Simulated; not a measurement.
# Ba2Y2Ag2Te6, a composed functional: a self-consistent calculation at fixed positions

Program: an electronic-structure code (development build), plane waves with its own PAW datasets. The cell is a slab in vacuum. It was generated, and needn't be a real material.

## Input

Lengths are in Å, energies in eV and positions fractional. Keys for the starting density, mixing and convergence are left out.

```yaml
crystal:
  lattice:
    - [7.775644, 0.0, 0.0]
    - [1.273693, -4.25884, 0.0]
    - [0.0, 0.0, 20.673701]
  atoms:
    - { symbol: Ba, position: [0.525708, 0.699071, 0.326075] }
    - { symbol: Ba, position: [0.505142, 0.310065, 0.049836] }
    - { symbol: "Y", position: [0.005189, 0.99835, 0.466272] }
    - { symbol: "Y", position: [0.01594, 0.035825, 0.189626] }
    - { symbol: Ag, position: [0.080244, 0.480995, 0.320105] }
    - { symbol: Ag, position: [0.964038, 0.456982, 0.05159] }
    - { symbol: Te, position: [0.330565, 0.364743, 0.439812] }
    - { symbol: Te, position: [0.757979, 0.618858, 0.168631] }
    - { symbol: Te, position: [0.761901, 0.609096, 0.498289] }
    - { symbol: Te, position: [0.276117, 0.342132, 0.214329] }
    - { symbol: Te, position: [0.8631, 0.067398, 0.324626] }
    - { symbol: Te, position: [0.161072, 0.951746, 0.051263] }
kpoints:
  mp_grid: { grid: [3, 4, 1], shift: [0.0, 0.0, 0.0] }
magnetization:
  spin_polarized: false
scf:
  occupations: { method: fermi_dirac }
  lower_state_search: "off"
hamiltonian:
  pseudopotentials: { kind: paw }
  xc: { exchange: slater, correlation: lyp }
basis:
  ecutwfc: 420
```

## Result

- Free energy: -74218.3659 eV per cell, -6184.8638 eV per atom (its zero depends on the PAW datasets)
- Energy extrapolated to zero smearing: -74218.3182 eV per cell
- Valence electrons: 176
- k-points at the start of the run: 7
- Spin: not polarised

Electrons near each atom are the smooth valence density's integral over a sphere (radii in Å: Ba 1.40, Y 1.40, Ag 1.40, Te 1.40). The spheres may overlap, only waves up to 11 Å⁻¹ are summed, and the values aren't ionic charges.

| Atom | Electrons |
|---|---|
| Ba 1 | 7.33 |
| Ba 2 | 7.29 |
| Y 3 | 8.75 |
| Y 4 | 8.94 |
| Ag 5 | 18.11 |
| Ag 6 | 18.20 |
| Te 7 | 14.06 |
| Te 8 | 14.20 |
| Te 9 | 14.14 |
| Te 10 | 14.25 |
| Te 11 | 14.25 |
| Te 12 | 14.34 |

Long-wave Fourier components of the smooth valence density, as its integral over the cell times exp(-iG·r), in electrons:

| h k l | d, Å | Re | Im |
|---|---|---|---|
| 0 0 1 | 20.674 | -3.49 | -101 |
| 0 0 2 | 10.337 | 14.6 | -3.48 |
| 1 0 0 | 7.450 | 45.0 | -3.61 |
| 1 0 1 | 7.008 | 2.54 | -35.4 |
| 1 0 -1 | 7.008 | 14.7 | 18.4 |
| 0 0 3 | 6.891 | 1.86 | -28.1 |
| 1 0 2 | 6.044 | 7.90 | -1.00 |
| 1 0 -2 | 6.044 | -3.75 | 6.39 |
| 0 0 4 | 5.168 | 22.6 | -19.4 |
| 1 0 3 | 5.059 | 7.86 | -20.2 |
| 1 0 -3 | 5.059 | 19.6 | -6.49 |
| 1 1 0 | 4.261 | -20.6 | -4.91 |
| 0 1 0 | 4.259 | -29.9 | -12.0 |
| 1 0 4 | 4.247 | 10.8 | -30.0 |

This state isn't known to be the ground state.
